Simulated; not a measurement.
# CsSeAg5S2, a composed functional: a self-consistent calculation at fixed positions

Program: an electronic-structure code (development build), plane waves with its own PAW datasets. The cell is a known structure type with other elements put in, at an estimated volume. It was generated, and needn't be a real material.

## Input

Lengths are in Å, energies in eV and positions fractional. Keys for the starting density, mixing and convergence are left out.

```yaml
crystal:
  lattice:
    - [4.296156, 0.0, 0.0]
    - [0.0, 4.296156, 0.0]
    - [0.0, 0.0, 11.196881]
  atoms:
    - { symbol: Cs, position: [0.5, 0.5, 0.5] }
    - { symbol: Se, position: [0.5, 0.5, 0.0] }
    - { symbol: Ag, position: [0.0, 0.0, 0.0] }
    - { symbol: Ag, position: [0.0, 0.5, 0.19644] }
    - { symbol: Ag, position: [0.5, 0.0, 0.19644] }
    - { symbol: Ag, position: [0.0, 0.5, 0.80356] }
    - { symbol: Ag, position: [0.5, 0.0, 0.80356] }
    - { symbol: S, position: [0.0, 0.0, 0.31865] }
    - { symbol: S, position: [0.0, 0.0, 0.68135] }
kpoints:
  mp_grid: { grid: [4, 4, 2], shift: [0.0, 0.0, 0.5] }
magnetization:
  spin_polarized: false
scf:
  occupations: { method: fermi_dirac }
  lower_state_search: "off"
hamiltonian:
  pseudopotentials: { kind: paw }
  xc: { exchange: r2scan, correlation: pbesol }
basis:
  ecutwfc: 500
```

## Result

- Free energy: -51063.2509 eV per cell, -5673.6945 eV per atom (its zero depends on the PAW datasets)
- Energy extrapolated to zero smearing: -51063.2351 eV per cell
- Valence electrons: 132
- k-points at the start of the run: 6
- Spin: not polarised

Electrons near each atom are the smooth valence density's integral over a sphere (radii in Å: Cs 1.40, Se 1.40, Ag 1.40, S 1.32). The spheres may overlap, only waves up to 11 Å⁻¹ are summed, and the values aren't ionic charges.

| Atom | Electrons |
|---|---|
| Cs 1 | 6.70 |
| Se 2 | 14.93 |
| Ag 3 | 17.90 |
| Ag 4 | 18.03 |
| Ag 5 | 18.03 |
| Ag 6 | 18.03 |
| Ag 7 | 18.03 |
| S 8 | 5.37 |
| S 9 | 5.37 |

Long-wave Fourier components of the smooth valence density, as its integral over the cell times exp(-iG·r), in electrons:

| h k l | d, Å | Re | Im |
|---|---|---|---|
| 0 0 1 | 11.197 | 45.2 | 0.00 |
| 0 0 2 | 5.598 | -21.4 | 0.00 |
| 0 1 0 | 4.296 | 5.49 | 0.00 |
| 1 0 0 | 4.296 | 5.49 | 0.00 |
| 0 1 1 | 4.011 | 3.56 | 0.00 |
| 0 1 -1 | 4.011 | 3.56 | 0.00 |
| 1 0 1 | 4.011 | 3.56 | 0.00 |
| 1 0 -1 | 4.011 | 3.56 | 0.00 |
| 0 0 3 | 3.732 | -19.4 | 0.00 |
| 0 1 2 | 3.408 | -5.92 | 0.00 |
| 0 1 -2 | 3.408 | -5.92 | 0.00 |
| 1 0 2 | 3.408 | -5.92 | 0.00 |
| 1 0 -2 | 3.408 | -5.92 | 0.00 |
| 1 1 0 | 3.038 | -18.9 | 0.00 |

This state isn't known to be the ground state.
